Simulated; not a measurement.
# TeIBiCCaF6, r2SCAN: a self-consistent calculation at fixed positions

Program: an electronic-structure code (development build), plane waves with its own PAW datasets. The cell is a stack of two films. It was generated, and needn't be a real material.

## Input

Lengths are in Å, energies in eV and positions fractional. Keys for the starting density, mixing and convergence are left out.

```yaml
crystal:
  lattice:
    - [4.826735, 0.081563, 0.007891]
    - [-2.486859, -4.477629, -0.035059]
    - [0.018762, 0.082101, 11.480521]
  atoms:
    - { symbol: Te, position: [0.284792, 0.674896, 0.399559] }
    - { symbol: I, position: [0.622548, 0.350667, 0.072057] }
    - { symbol: Bi, position: [0.967508, 0.024338, 0.204103] }
    - { symbol: C, position: [0.661022, 0.25171, 0.558865] }
    - { symbol: Ca, position: [0.327311, 0.592919, 0.789752] }
    - { symbol: F, position: [0.094982, 0.843957, 0.850222] }
    - { symbol: F, position: [0.664355, 0.969709, 0.66136] }
    - { symbol: F, position: [0.259978, 0.044159, 0.522954] }
    - { symbol: F, position: [0.572392, 0.369273, 0.730877] }
    - { symbol: F, position: [0.003803, 0.244337, 0.920127] }
    - { symbol: F, position: [0.05158, 0.447635, 0.593118] }
kpoints:
  mp_grid: { grid: [4, 4, 2], shift: [0.0, 0.0, 0.5] }
magnetization:
  spin_polarized: false
scf:
  occupations: { method: fermi_dirac }
  lower_state_search: "off"
hamiltonian:
  pseudopotentials: { kind: paw }
  xc: r2scan
basis:
  ecutwfc: 500
```

## Result

- Free energy: -33858.4509 eV per cell, -3078.0410 eV per atom (its zero depends on the PAW datasets)
- Energy extrapolated to zero smearing: -33858.3515 eV per cell
- Valence electrons: 104
- k-points at the start of the run: 16
- Spin: not polarised

Electrons near each atom are the smooth valence density's integral over a sphere (radii in Å: Te 1.40, I 1.40, Bi 1.40, C 1.06, Ca 1.40, F 0.96). The spheres may overlap, only waves up to 11 Å⁻¹ are summed, and the values aren't ionic charges.

| Atom | Electrons |
|---|---|
| Te 1 | 13.73 |
| I 2 | 14.91 |
| Bi 3 | 12.50 |
| C 4 | 3.03 |
| Ca 5 | 8.49 |
| F 6 | 6.62 |
| F 7 | 6.61 |
| F 8 | 6.63 |
| F 9 | 6.64 |
| F 10 | 6.62 |
| F 11 | 6.67 |

Long-wave Fourier components of the smooth valence density, as its integral over the cell times exp(-iG·r), in electrons:

| h k l | d, Å | Re | Im |
|---|---|---|---|
| 0 0 1 | 11.480 | -1.78 | 7.50 |
| 0 0 2 | 5.740 | -1.03 | -6.73 |
| 0 1 0 | 4.435 | -2.83 | -8.49 |
| 1 -1 0 | 4.299 | -7.55 | 1.46 |
| 1 0 0 | 4.180 | 2.10 | -8.12 |
| 0 1 -1 | 4.156 | -3.43 | -6.28 |
| 0 1 1 | 4.117 | -1.34 | -20.9 |
| 1 -1 1 | 4.038 | 12.0 | -17.4 |
| 1 -1 -1 | 4.013 | 15.8 | -3.97 |
| 1 0 -1 | 3.933 | 1.82 | 21.1 |
| 1 0 1 | 3.922 | 5.61 | 10.4 |
| 0 0 3 | 3.826 | -8.52 | -7.30 |
| 0 1 -2 | 3.533 | 17.1 | -5.77 |
| 0 1 2 | 3.486 | -26.6 | -13.7 |

This state isn't known to be the ground state.
